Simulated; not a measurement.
# W4Se4Te4Ga, r2SCAN: a self-consistent calculation at fixed positions

Program: an electronic-structure code (development build), plane waves with its own PAW datasets. The cell is a known structure type with other elements put in, at an estimated volume. It was generated, and needn't be a real material.

## Input

Lengths are in Å, energies in eV and positions fractional. Keys for the starting density, mixing and convergence are left out.

```yaml
crystal:
  lattice:
    - [0.0, 5.276802, 5.276802]
    - [5.276802, 0.0, 5.276802]
    - [5.276802, 5.276802, 0.0]
  atoms:
    - { symbol: W, position: [0.4025, 0.4025, 0.4025] }
    - { symbol: W, position: [0.7925, 0.4025, 0.4025] }
    - { symbol: W, position: [0.4025, 0.4025, 0.7925] }
    - { symbol: W, position: [0.4025, 0.7925, 0.4025] }
    - { symbol: Se, position: [0.6338, 0.6338, 0.6338] }
    - { symbol: Se, position: [0.0986, 0.6338, 0.6338] }
    - { symbol: Se, position: [0.6338, 0.6338, 0.0986] }
    - { symbol: Se, position: [0.6338, 0.0986, 0.6338] }
    - { symbol: Te, position: [0.1372, 0.1372, 0.1372] }
    - { symbol: Te, position: [0.5884, 0.1372, 0.1372] }
    - { symbol: Te, position: [0.1372, 0.1372, 0.5884] }
    - { symbol: Te, position: [0.1372, 0.5884, 0.1372] }
    - { symbol: Ga, position: [0.0, 0.0, 0.0] }
kpoints:
  mp_grid: { grid: [3, 3, 3], shift: [0.0, 0.0, 0.0] }
magnetization:
  spin_polarized: false
scf:
  occupations: { method: fermi_dirac }
  lower_state_search: "off"
hamiltonian:
  pseudopotentials: { kind: paw }
  xc: r2scan
basis:
  ecutwfc: 500
```

## Result

- Free energy: -95275.7335 eV per cell, -7328.9026 eV per atom (its zero depends on the PAW datasets)
- Energy extrapolated to zero smearing: -95275.6080 eV per cell
- Valence electrons: 197
- k-points at the start of the run: 4
- Spin: not polarised

Electrons near each atom are the smooth valence density's integral over a sphere (radii in Å: W 1.40, Se 1.40, Te 1.40, Ga 1.40). The spheres may overlap, only waves up to 11 Å⁻¹ are summed, and the values aren't ionic charges.

| Atom | Electrons |
|---|---|
| W 1 | 12.55 |
| W 2 | 12.55 |
| W 3 | 12.55 |
| W 4 | 12.55 |
| Se 5 | 15.28 |
| Se 6 | 15.28 |
| Se 7 | 15.28 |
| Se 8 | 15.28 |
| Te 9 | 14.31 |
| Te 10 | 14.31 |
| Te 11 | 14.31 |
| Te 12 | 14.31 |
| Ga 13 | 12.38 |

Long-wave Fourier components of the smooth valence density, as its integral over the cell times exp(-iG·r), in electrons:

| h k l | d, Å | Re | Im |
|---|---|---|---|
| 0 0 1 | 6.093 | -16.1 | -9.19 |
| 0 1 0 | 6.093 | -16.1 | -9.19 |
| 1 0 0 | 6.093 | -16.1 | -9.19 |
| 1 1 1 | 6.093 | -16.1 | 9.19 |
| 0 1 1 | 5.277 | 12.3 | 0.00 |
| 1 0 1 | 5.277 | 12.3 | 0.00 |
| 1 1 0 | 5.277 | 12.3 | 0.00 |
| 0 1 -1 | 3.731 | 15.8 | 0.00 |
| 1 0 -1 | 3.731 | 15.8 | 0.00 |
| 1 1 2 | 3.731 | 15.8 | 0.00 |
| 1 -1 0 | 3.731 | 15.8 | 0.00 |
| 1 2 1 | 3.731 | 15.8 | 0.00 |
| 2 1 1 | 3.731 | 15.8 | 0.00 |
| 0 1 2 | 3.182 | 17.0 | -7.49 |

This state isn't known to be the ground state.
